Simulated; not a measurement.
# Ba2Au4F8, PBE: a self-consistent calculation at fixed positions

Program: an electronic-structure code (development build), plane waves with its own PAW datasets. The cell is a known structure type with other elements put in, then strained and with its atoms displaced. It was generated, and needn't be a real material.

## Input

Lengths are in Å, energies in eV and positions fractional. Keys for the starting density, mixing and convergence are left out.

```yaml
crystal:
  lattice:
    - [0.012027, 6.637102, 0.048671]
    - [6.555481, 0.012027, -0.074473]
    - [3.343121, 3.285766, -5.25037]
  atoms:
    - { symbol: Ba, position: [0.376148, 0.119265, 0.754241] }
    - { symbol: Ba, position: [0.619227, 0.883384, 0.246631] }
    - { symbol: Au, position: [0.505013, 0.489864, 0.00657] }
    - { symbol: Au, position: [0.012807, 0.50408, 0.501485] }
    - { symbol: Au, position: [0.975631, 0.501445, 0.001673] }
    - { symbol: Au, position: [0.98598, 0.992161, 0.499474] }
    - { symbol: F, position: [0.356499, 0.490456, 0.326666] }
    - { symbol: F, position: [0.000755, 0.305927, 0.837904] }
    - { symbol: F, position: [0.808099, 0.18711, 0.337709] }
    - { symbol: F, position: [0.682697, 0.850203, 0.840986] }
    - { symbol: F, position: [0.654193, 0.532305, 0.66435] }
    - { symbol: F, position: [0.015121, 0.678307, 0.155843] }
    - { symbol: F, position: [0.187935, 0.816749, 0.648576] }
    - { symbol: F, position: [0.316913, 0.162443, 0.157503] }
kpoints:
  mp_grid: { grid: [3, 4, 4], shift: [0.5, 0.5, 0.0] }
magnetization:
  spin_polarized: false
scf:
  occupations: { method: fermi_dirac }
  lower_state_search: "off"
hamiltonian:
  pseudopotentials: { kind: paw }
  xc: pbe
basis:
  ecutwfc: 420
```

## Result

- Free energy: -70957.7343 eV per cell, -5068.4096 eV per atom (its zero depends on the PAW datasets)
- Energy extrapolated to zero smearing: -70957.6800 eV per cell
- Valence electrons: 152
- k-points at the start of the run: 24
- Spin: not polarised

Electrons near each atom are the smooth valence density's integral over a sphere (radii in Å: Ba 1.40, Au 1.40, F 0.96). The spheres may overlap, only waves up to 11 Å⁻¹ are summed, and the values aren't ionic charges.

| Atom | Electrons |
|---|---|
| Ba 1 | 7.31 |
| Ba 2 | 7.32 |
| Au 3 | 18.25 |
| Au 4 | 18.04 |
| Au 5 | 18.20 |
| Au 6 | 18.12 |
| F 7 | 6.78 |
| F 8 | 6.77 |
| F 9 | 6.79 |
| F 10 | 6.77 |
| F 11 | 6.75 |
| F 12 | 6.75 |
| F 13 | 6.75 |
| F 14 | 6.78 |

Long-wave Fourier components of the smooth valence density, as its integral over the cell times exp(-iG·r), in electrons:

| h k l | d, Å | Re | Im |
|---|---|---|---|
| 1 0 0 | 5.644 | 27.3 | 2.69 |
| 0 1 1 | 5.613 | -29.0 | -1.52 |
| 1 0 1 | 5.569 | -27.8 | 3.77 |
| 0 1 0 | 5.500 | -28.1 | 0.62 |
| 0 0 1 | 5.236 | 0.77 | -1.07 |
| 1 1 1 | 4.673 | -0.90 | -6.48 |
| 1 -1 0 | 4.654 | 0.45 | -1.64 |
| 1 -1 -1 | 3.525 | -4.29 | -4.68 |
| 1 1 2 | 3.496 | 6.89 | 1.75 |
| 1 1 0 | 3.476 | -6.83 | 1.49 |
| 1 -1 1 | 3.434 | 6.77 | -3.28 |
| 2 0 1 | 3.318 | 22.0 | 1.94 |
| 0 2 1 | 3.277 | -19.3 | -0.17 |
| 0 1 2 | 3.110 | -14.7 | 3.69 |

This state isn't known to be the ground state.
